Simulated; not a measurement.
# Ag2O4Cu2, r2SCAN +U: a self-consistent calculation at fixed positions

Program: an electronic-structure code (development build), plane waves with its own PAW datasets. The cell matches entry 3000420 of the Crystallography Open Database, at 1.026 times its volume per atom.

## Input

Lengths are in Å, energies in eV and positions fractional. Keys for the starting density, mixing and convergence are left out.

```yaml
crystal:
  lattice:
    - [0.0, 1.76966302, 12.49959276]
    - [3.06515535, 0.0, 0.0]
    - [0.0, -1.7696731, 6.24979638]
  atoms:
    - { symbol: Ag, position: [0.0, 0.0, 0.0] }
    - { symbol: Ag, position: [0.5, 0.5, 0.0] }
    - { symbol: O, position: [0.1112, 0.0, 0.1112] }
    - { symbol: O, position: [0.6112, 0.5, 0.1112] }
    - { symbol: O, position: [0.3888, 0.5, 0.8888] }
    - { symbol: O, position: [0.8888, 0.0, 0.8888] }
    - { symbol: Cu, position: [0.0, 0.5, 0.5] }
    - { symbol: Cu, position: [0.5, 0.0, 0.5] }
kpoints:
  mp_grid: { grid: [4, 6, 7], shift: [0.5, 0.0, 0.0] }
magnetization:
  spin_polarized: true
scf:
  occupations: { method: fermi_dirac }
hamiltonian:
  pseudopotentials: { kind: paw }
  xc: r2scan
  hubbard:
    projectors: all-electron-ortho-atomic
    sites: [{ species: Cu, l: d, u_eff: 2.28 }]
basis:
  ecutwfc: 500
```

## Result

- Free energy: -30736.8377 eV per cell, -3842.1047 eV per atom (its zero depends on the PAW datasets)
- Energy extrapolated to zero smearing: -30736.8183 eV per cell
- Valence electrons: 100
- k-points at the start of the run: 56
- Spin: collinear
- Total spin moment of the cell: about 3.9 μB

Electrons near each atom are the smooth valence density's integral over a sphere (radii in Å: Ag 1.40, O 0.95, Cu 1.40). The spheres may overlap, only waves up to 11 Å⁻¹ are summed, and the values aren't ionic charges. The spin moments are the program's own, from other spheres that don't overlap.

| Atom | Electrons | Spin moment, μB |
|---|---|---|
| Ag 1 | 18.08 | 0.06 |
| Ag 2 | 18.08 | 0.06 |
| O 3 | 5.63 | 0.46 |
| O 4 | 5.63 | 0.46 |
| O 5 | 5.63 | 0.46 |
| O 6 | 5.63 | 0.46 |
| Cu 7 | 18.83 | 0.92 |
| Cu 8 | 18.83 | 0.92 |

Long-wave Fourier components of the smooth valence density, as the integral over the cell of the density times exp(-iG·r), in electrons:

| h k l | d, Å | Re | Im |
|---|---|---|---|
| 2 0 1 | 6.250 | -12.4 | 0.00 |
| 4 0 2 | 3.125 | 46.1 | 0.00 |
| 0 0 1 | 2.628 | 8.00 | 0.00 |
| 1 1 0 | 2.628 | 8.00 | 0.00 |
| 1 -1 0 | 2.628 | 8.00 | 0.00 |
| 2 0 0 | 2.554 | 51.4 | 0.00 |
| 1 1 1 | 2.554 | 51.4 | 0.00 |
| 1 -1 1 | 2.554 | 51.4 | 0.00 |
| 2 0 2 | 2.310 | 31.7 | 0.00 |
| 3 1 1 | 2.310 | 31.7 | 0.00 |
| 3 -1 1 | 2.310 | 31.7 | 0.00 |
| 4 0 1 | 2.167 | -17.8 | 0.00 |
| 3 1 2 | 2.167 | -17.8 | 0.00 |
| 3 -1 2 | 2.167 | -17.8 | 0.00 |

This state isn't known to be the ground state.
